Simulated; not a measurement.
# Nb2O6Li2, a composed functional: a self-consistent calculation at fixed positions

Program: an electronic-structure code (development build), plane waves with its own PAW datasets. The cell matches entry 1541937 of the Crystallography Open Database, at 0.996 times its volume per atom.

## Input

Lengths are in Å, energies in eV and positions fractional. Keys for the starting density, mixing and convergence are left out.

```yaml
crystal:
  lattice:
    - [2.58913839, 1.49483917, 4.61733508]
    - [-2.58913839, 1.49483917, 4.61733508]
    - [0.0, -2.98967835, 4.61733508]
  atoms:
    - { symbol: Nb, position: [0.0, 0.0, 0.0] }
    - { symbol: Nb, position: [0.5, 0.5, 0.5] }
    - { symbol: O, position: [0.1173, 0.3455, 0.7337] }
    - { symbol: O, position: [0.7337, 0.1173, 0.3455] }
    - { symbol: O, position: [0.3455, 0.7337, 0.1173] }
    - { symbol: O, position: [0.2337, 0.8455, 0.6173] }
    - { symbol: O, position: [0.8455, 0.6173, 0.2337] }
    - { symbol: O, position: [0.6173, 0.2337, 0.8455] }
    - { symbol: Li, position: [0.2758, 0.2758, 0.2758] }
    - { symbol: Li, position: [0.7758, 0.7758, 0.7758] }
kpoints:
  mp_grid: { grid: [4, 4, 4], shift: [0.0, 0.0, 0.0] }
magnetization:
  spin_polarized: false
scf:
  occupations: { method: gaussian, width: 0.2312 }
  lower_state_search: "off"
hamiltonian:
  pseudopotentials: { kind: paw }
  xc:
    exchange: { pbe: { weight: 1.0, kappa: 1.056, mu: 0.1819 } }
    correlation: pbe
basis:
  ecutwfc: 420
```

## Result

- Free energy: -12869.2338 eV per cell, -1286.9234 eV per atom (its zero depends on the PAW datasets)
- Energy extrapolated to zero smearing: -12869.2338 eV per cell
- Valence electrons: 68
- k-points at the start of the run: 13
- Spin: not polarised

Electrons near each atom are the smooth valence density's integral over a sphere (radii in Å: Nb 1.40, O 0.95, Li 1.40). The spheres may overlap, only waves up to 11 Å⁻¹ are summed, and the values aren't ionic charges.

| Atom | Electrons |
|---|---|
| Nb 1 | 12.41 |
| Nb 2 | 12.41 |
| O 3 | 5.80 |
| O 4 | 5.80 |
| O 5 | 5.80 |
| O 6 | 5.80 |
| O 7 | 5.80 |
| O 8 | 5.80 |
| Li 9 | 3.04 |
| Li 10 | 3.04 |

Long-wave Fourier components of the smooth valence density, as its integral over the cell times exp(-iG·r), in electrons:

| h k l | d, Å | Re | Im |
|---|---|---|---|
| 0 1 1 | 3.764 | 17.4 | 2.24 |
| 1 1 0 | 3.764 | 17.4 | 2.24 |
| 1 0 1 | 3.764 | 17.4 | 2.24 |
| 1 2 1 | 2.741 | 11.0 | -4.26 |
| 1 1 2 | 2.741 | 11.0 | -4.26 |
| 2 1 1 | 2.741 | 11.0 | -4.26 |
| 0 1 -1 | 2.589 | 3.48 | 0.00 |
| 1 0 -1 | 2.589 | 3.48 | 0.00 |
| 1 -1 0 | 2.589 | 3.48 | 0.00 |
| 2 2 2 | 2.309 | -9.24 | -11.0 |
| 0 1 2 | 2.258 | 15.4 | 5.44 |
| 0 2 1 | 2.258 | -15.4 | -5.44 |
| 1 2 0 | 2.258 | 15.4 | 5.44 |
| 2 1 0 | 2.258 | -15.4 | -5.44 |

This state isn't known to be the ground state.
